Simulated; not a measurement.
# F8Mn2HW, RPBE: a self-consistent calculation at fixed positions

Program: an electronic-structure code (development build), plane waves with its own PAW datasets. The cell is a crystal's, with a point defect. It was generated, and needn't be a real material.

## Input

Lengths are in Å, energies in eV and positions fractional. Keys for the starting density, mixing and convergence are left out.

```yaml
crystal:
  lattice:
    - [5.240963, -0.127437, 0.023704]
    - [-0.15229, 5.505235, -0.245028]
    - [0.107436, -0.213415, 4.775597]
  atoms:
    - { symbol: F, position: [0.258936, 0.375313, 0.111244] }
    - { symbol: F, position: [0.749235, 0.364699, 0.382325] }
    - { symbol: F, position: [0.759519, 0.622176, 0.908639] }
    - { symbol: F, position: [0.25919, 0.602887, 0.610829] }
    - { symbol: F, position: [0.208629, 0.104057, 0.554659] }
    - { symbol: F, position: [0.789055, 0.098698, 0.943801] }
    - { symbol: F, position: [0.79916, 0.888793, 0.442794] }
    - { symbol: F, position: [0.207548, 0.896843, 0.048826] }
    - { symbol: Mn, position: [0.499865, 0.678019, 0.24605] }
    - { symbol: Mn, position: [0.506367, 0.316715, 0.773266] }
    - { symbol: H, position: [0.987848, 0.169235, 0.250677] }
    - { symbol: W, position: [0.013836, 0.812425, 0.739742] }
kpoints:
  mp_grid: { grid: [4, 4, 4], shift: [0.5, 0.0, 0.0] }
magnetization:
  spin_polarized: false
scf:
  occupations: { method: fermi_dirac }
  lower_state_search: "off"
hamiltonian:
  pseudopotentials: { kind: paw }
  xc: rpbe
basis:
  ecutwfc: 420
```

## Result

- Free energy: -24694.7055 eV per cell, -2057.8921 eV per atom (its zero depends on the PAW datasets)
- Energy extrapolated to zero smearing: -24694.3989 eV per cell
- Valence electrons: 101
- k-points at the start of the run: 32
- Spin: not polarised

Electrons near each atom are the smooth valence density's integral over a sphere (radii in Å: F 0.96, Mn 1.40, H 0.66, W 1.40). The spheres may overlap, only waves up to 11 Å⁻¹ are summed, and the values aren't ionic charges.

| Atom | Electrons |
|---|---|
| F 1 | 6.67 |
| F 2 | 6.63 |
| F 3 | 6.81 |
| F 4 | 6.82 |
| F 5 | 6.70 |
| F 6 | 6.69 |
| F 7 | 6.77 |
| F 8 | 6.80 |
| Mn 9 | 14.19 |
| Mn 10 | 14.14 |
| H 11 | 0.36 |
| W 12 | 13.42 |

Long-wave Fourier components of the smooth valence density, as its integral over the cell times exp(-iG·r), in electrons:

| h k l | d, Å | Re | Im |
|---|---|---|---|
| 0 1 0 | 5.484 | -4.64 | 8.37 |
| 1 0 0 | 5.234 | -7.85 | -0.38 |
| 0 0 1 | 4.761 | 2.21 | 8.58 |
| 1 -1 0 | 3.884 | 18.4 | -8.37 |
| 0 1 -1 | 3.763 | -7.70 | -4.81 |
| 1 1 0 | 3.695 | 19.2 | 8.46 |
| 1 0 1 | 3.564 | -1.19 | 8.84 |
| 1 0 -1 | 3.481 | -3.72 | -7.35 |
| 0 1 1 | 3.448 | 5.78 | 2.66 |
| 1 -1 1 | 3.135 | 24.8 | -0.54 |
| 1 1 -1 | 2.982 | 25.0 | -2.34 |
| 1 -1 -1 | 2.898 | -23.9 | -2.78 |
| 1 1 1 | 2.860 | -23.1 | 3.23 |
| 0 2 0 | 2.742 | -11.2 | 4.19 |

This state isn't known to be the ground state.
